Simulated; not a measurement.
# Au11Pd4, a composed functional: a self-consistent calculation at fixed positions

Program: an electronic-structure code (development build), plane waves with its own PAW datasets. The system is an isolated atom, molecule or cluster in a periodic box.

## Input

Lengths are in Å, energies in eV and positions fractional. Keys for the starting density, mixing and convergence are left out.

```yaml
crystal:
  lattice:
    - [12.441789, 0.0, 0.0]
    - [0.0, 12.441789, 0.0]
    - [0.0, 0.0, 12.441789]
  atoms:
    - { symbol: Au, position: [0.329194578, 0.329194578, 0.5] }
    - { symbol: Au, position: [0.329194578, 0.5, 0.329194578] }
    - { symbol: Au, position: [0.329194578, 0.5, 0.5] }
    - { symbol: Au, position: [0.329194578, 0.5, 0.670805422] }
    - { symbol: Au, position: [0.329194578, 0.670805422, 0.5] }
    - { symbol: Pd, position: [0.5, 0.329194578, 0.329194578], spin: 3.0 }
    - { symbol: Au, position: [0.5, 0.5, 0.5] }
    - { symbol: Au, position: [0.670805422, 0.329194578, 0.5] }
    - { symbol: Au, position: [0.670805422, 0.5, 0.329194578] }
    - { symbol: Au, position: [0.670805422, 0.5, 0.5] }
    - { symbol: Pd, position: [0.5, 0.329194578, 0.670805422], spin: 3.0 }
    - { symbol: Au, position: [0.670805422, 0.5, 0.670805422] }
    - { symbol: Pd, position: [0.5, 0.670805422, 0.329194578], spin: 3.0 }
    - { symbol: Au, position: [0.670805422, 0.670805422, 0.5] }
    - { symbol: Pd, position: [0.5, 0.670805422, 0.670805422], spin: 3.0 }
kpoints:
  mp_grid: { grid: [1, 1, 1], shift: [0.0, 0.0, 0.0] }
magnetization:
  spin_polarized: true
scf:
  occupations: { method: cold, width: 0.0245 }
  lower_state_search: "off"
hamiltonian:
  pseudopotentials: { kind: paw }
  xc: { exchange: rpbe, correlation: lda }
basis:
  ecutwfc: 420
```

## Result

- Free energy: -173914.4247 eV per cell, -11594.2950 eV per atom (its zero depends on the PAW datasets)
- Valence electrons: 281
- Spin: collinear

Electrons near each atom are the smooth valence density's integral over a sphere (radii in Å: Au 1.40, Pd 1.40). The spheres may overlap, only waves up to 11 Å⁻¹ are summed, and the values aren't ionic charges. The spin moments are the program's own, from other spheres that don't overlap.

| Atom | Electrons | Spin moment, μB |
|---|---|---|
| Au 1 | 18.24 | 0.05 |
| Au 2 | 18.24 | 0.05 |
| Au 3 | 20.36 | 0.07 |
| Au 4 | 18.24 | 0.05 |
| Au 5 | 18.24 | 0.05 |
| Pd 6 | 17.00 | 0.09 |
| Au 7 | 18.95 | -0.01 |
| Au 8 | 18.24 | 0.05 |
| Au 9 | 18.24 | 0.05 |
| Au 10 | 20.36 | 0.07 |
| Pd 11 | 17.00 | 0.09 |
| Au 12 | 18.24 | 0.05 |
| Pd 13 | 17.00 | 0.09 |
| Au 14 | 18.24 | 0.05 |
| Pd 15 | 17.00 | 0.09 |

Long-wave Fourier components of the smooth valence density, as its integral over the cell times exp(-iG·r), in electrons:

| h k l | d, Å | Re | Im |
|---|---|---|---|
| 0 0 1 | 12.442 | -197 | 0.00 |
| 0 1 0 | 12.442 | -197 | 0.00 |
| 1 0 0 | 12.442 | -176 | 0.00 |
| 0 1 1 | 8.798 | 137 | 0.00 |
| 0 1 -1 | 8.798 | 137 | 0.00 |
| 1 0 1 | 8.798 | 118 | 0.00 |
| 1 0 -1 | 8.798 | 118 | 0.00 |
| 1 1 0 | 8.798 | 118 | 0.00 |
| 1 -1 0 | 8.798 | 118 | 0.00 |
| 1 1 1 | 7.183 | -80.6 | 0.00 |
| 1 1 -1 | 7.183 | -80.6 | 0.00 |
| 1 -1 1 | 7.183 | -80.6 | 0.00 |
| 1 -1 -1 | 7.183 | -80.6 | 0.00 |
| 0 0 2 | 6.221 | 45.7 | 0.00 |

This state isn't known to be the ground state.
